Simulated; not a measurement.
# S2Au2, r2SCAN: a self-consistent calculation at fixed positions

Program: an electronic-structure code (development build), plane waves with its own PAW datasets. The cell is a known structure type with other elements put in, at an estimated volume. It was generated, and needn't be a real material.

## Input

Lengths are in Å, energies in eV and positions fractional. Keys for the starting density, mixing and convergence are left out.

```yaml
crystal:
  lattice:
    - [1.960131, 3.395042, 0.0]
    - [-1.960131, 3.395042, 0.0]
    - [0.0, 0.0, 5.128693]
  atoms:
    - { symbol: S, position: [0.3333, 0.3334, 0.25] }
    - { symbol: S, position: [0.6666, 0.6667, 0.75] }
    - { symbol: Au, position: [0.0, 0.0, 0.0] }
    - { symbol: Au, position: [0.0, 0.0, 0.5] }
kpoints:
  mp_grid: { grid: [5, 5, 4], shift: [0.0, 0.0, 0.5] }
magnetization:
  spin_polarized: false
scf:
  occupations: { method: fermi_dirac }
  lower_state_search: "off"
hamiltonian:
  pseudopotentials: { kind: paw }
  xc: r2scan
basis:
  ecutwfc: 500
```

## Result

- Free energy: -28136.8664 eV per cell, -7034.2166 eV per atom (its zero depends on the PAW datasets)
- Energy extrapolated to zero smearing: -28136.8258 eV per cell
- Valence electrons: 50
- k-points at the start of the run: 18
- Spin: not polarised

Electrons near each atom are the smooth valence density's integral over a sphere (radii in Å: S 1.32, Au 1.40). The spheres may overlap, only waves up to 11 Å⁻¹ are summed, and the values aren't ionic charges.

| Atom | Electrons |
|---|---|
| S 1 | 5.35 |
| S 2 | 5.35 |
| Au 3 | 18.06 |
| Au 4 | 18.06 |

Long-wave Fourier components of the smooth valence density, as its integral over the cell times exp(-iG·r), in electrons:

| h k l | d, Å | Re | Im |
|---|---|---|---|
| 0 1 0 | 3.395 | 22.7 | 0.00 |
| 1 0 0 | 3.395 | 22.7 | 0.00 |
| 1 1 0 | 3.395 | 22.7 | 0.00 |
| 0 1 1 | 2.831 | -4.01 | 0.00 |
| 0 1 -1 | 2.831 | 4.01 | 0.00 |
| 1 0 1 | 2.831 | -4.01 | 0.00 |
| 1 0 -1 | 2.831 | 4.01 | 0.00 |
| 1 1 1 | 2.831 | 4.01 | 0.00 |
| 1 1 -1 | 2.831 | -4.01 | 0.00 |
| 0 0 2 | 2.564 | 16.4 | 0.00 |
| 0 1 2 | 2.046 | 15.6 | 0.00 |
| 0 1 -2 | 2.046 | 15.6 | 0.00 |
| 1 0 2 | 2.046 | 15.6 | 0.00 |
| 1 0 -2 | 2.046 | 15.6 | 0.00 |

This state isn't known to be the ground state.
